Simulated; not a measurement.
# YbZr7O16, r2SCAN: a self-consistent calculation at fixed positions

Program: an electronic-structure code (development build), plane waves with its own PAW datasets. The cell is a crystal's, with a point defect. It was generated, and needn't be a real material.

## Input

Lengths are in Å, energies in eV and positions fractional. Keys for the starting density, mixing and convergence are left out.

```yaml
crystal:
  lattice:
    - [0.0, 5.06414152, 5.06414152]
    - [5.06414152, 0.0, 5.06414152]
    - [5.06414152, 5.06414152, 0.0]
  atoms:
    - { symbol: Yb, position: [0.0, 0.0, 0.0], spin: 1.0 }
    - { symbol: Zr, position: [0.0, 0.0, 0.5] }
    - { symbol: Zr, position: [0.0, 0.5, 0.0] }
    - { symbol: Zr, position: [0.0, 0.5, 0.5] }
    - { symbol: Zr, position: [0.5, 0.0, 0.0] }
    - { symbol: Zr, position: [0.5, 0.0, 0.5] }
    - { symbol: Zr, position: [0.5, 0.5, 0.0] }
    - { symbol: Zr, position: [0.5, 0.5, 0.5] }
    - { symbol: O, position: [0.131221958, 0.131221958, 0.131221958] }
    - { symbol: O, position: [0.131221958, 0.131221958, 0.606334127] }
    - { symbol: O, position: [0.131221958, 0.606334127, 0.131221958] }
    - { symbol: O, position: [0.125, 0.625, 0.625] }
    - { symbol: O, position: [0.606334127, 0.131221958, 0.131221958] }
    - { symbol: O, position: [0.625, 0.125, 0.625] }
    - { symbol: O, position: [0.625, 0.625, 0.125] }
    - { symbol: O, position: [0.625, 0.625, 0.625] }
    - { symbol: O, position: [0.375, 0.375, 0.375] }
    - { symbol: O, position: [0.375, 0.375, 0.875] }
    - { symbol: O, position: [0.375, 0.875, 0.375] }
    - { symbol: O, position: [0.393665873, 0.868778042, 0.868778042] }
    - { symbol: O, position: [0.875, 0.375, 0.375] }
    - { symbol: O, position: [0.868778042, 0.393665873, 0.868778042] }
    - { symbol: O, position: [0.868778042, 0.868778042, 0.393665873] }
    - { symbol: O, position: [0.868778042, 0.868778042, 0.868778042] }
kpoints:
  mp_grid: { grid: [3, 3, 3], shift: [0.0, 0.0, 0.0] }
magnetization:
  spin_polarized: true
scf:
  occupations: { method: fermi_dirac }
hamiltonian:
  pseudopotentials: { kind: paw }
  xc: r2scan
basis:
  ecutwfc: 500
total_charge: -1
```

## Result

- Free energy: -52299.5563 eV per cell, -2179.1482 eV per atom (its zero depends on the PAW datasets)
- Energy extrapolated to zero smearing: -52299.5545 eV per cell
- Valence electrons: 205
- k-points at the start of the run: 4
- Spin: collinear

Electrons near each atom are the smooth valence density's integral over a sphere (radii in Å: Yb 1.40, Zr 1.40, O 0.95). The spheres may overlap, only waves up to 11 Å⁻¹ are summed, and the values aren't ionic charges. The spin moments are the program's own, from other spheres that don't overlap.

| Atom | Electrons | Spin moment, μB |
|---|---|---|
| Yb 1 | 22.17 | 0.89 |
| Zr 2 | 10.28 | 0.00 |
| Zr 3 | 10.28 | 0.00 |
| Zr 4 | 10.28 | 0.00 |
| Zr 5 | 10.28 | 0.00 |
| Zr 6 | 10.28 | 0.00 |
| Zr 7 | 10.28 | 0.00 |
| Zr 8 | 10.23 | 0.00 |
| O 9 | 5.87 | 0.01 |
| O 10 | 5.87 | 0.01 |
| O 11 | 5.87 | 0.01 |
| O 12 | 5.87 | 0.00 |
| O 13 | 5.87 | 0.01 |
| O 14 | 5.87 | 0.00 |
| O 15 | 5.87 | 0.00 |
| O 16 | 5.87 | 0.00 |
| O 17 | 5.87 | 0.00 |
| O 18 | 5.87 | 0.00 |
| O 19 | 5.87 | 0.00 |
| O 20 | 5.87 | 0.01 |
| O 21 | 5.87 | 0.00 |
| O 22 | 5.87 | 0.01 |
| O 23 | 5.87 | 0.01 |
| O 24 | 5.87 | 0.01 |

Long-wave Fourier components of the smooth valence density, as its integral over the cell times exp(-iG·r), in electrons:

| h k l | d, Å | Re | Im |
|---|---|---|---|
| 0 0 1 | 5.848 | 9.82 | 0.00 |
| 0 1 0 | 5.848 | 9.82 | 0.00 |
| 1 0 0 | 5.848 | 9.82 | 0.00 |
| 1 1 1 | 5.848 | 9.82 | 0.00 |
| 0 1 1 | 5.064 | 8.04 | 0.00 |
| 1 0 1 | 5.064 | 8.04 | 0.00 |
| 1 1 0 | 5.064 | 8.04 | 0.00 |
| 0 1 -1 | 3.581 | 11.3 | 0.00 |
| 1 0 -1 | 3.581 | 11.3 | 0.00 |
| 1 1 2 | 3.581 | 11.3 | 0.00 |
| 1 -1 0 | 3.581 | 11.3 | 0.00 |
| 1 2 1 | 3.581 | 11.3 | 0.00 |
| 2 1 1 | 3.581 | 11.3 | 0.00 |
| 0 1 2 | 3.054 | 10.2 | 0.00 |

This state isn't known to be the ground state.
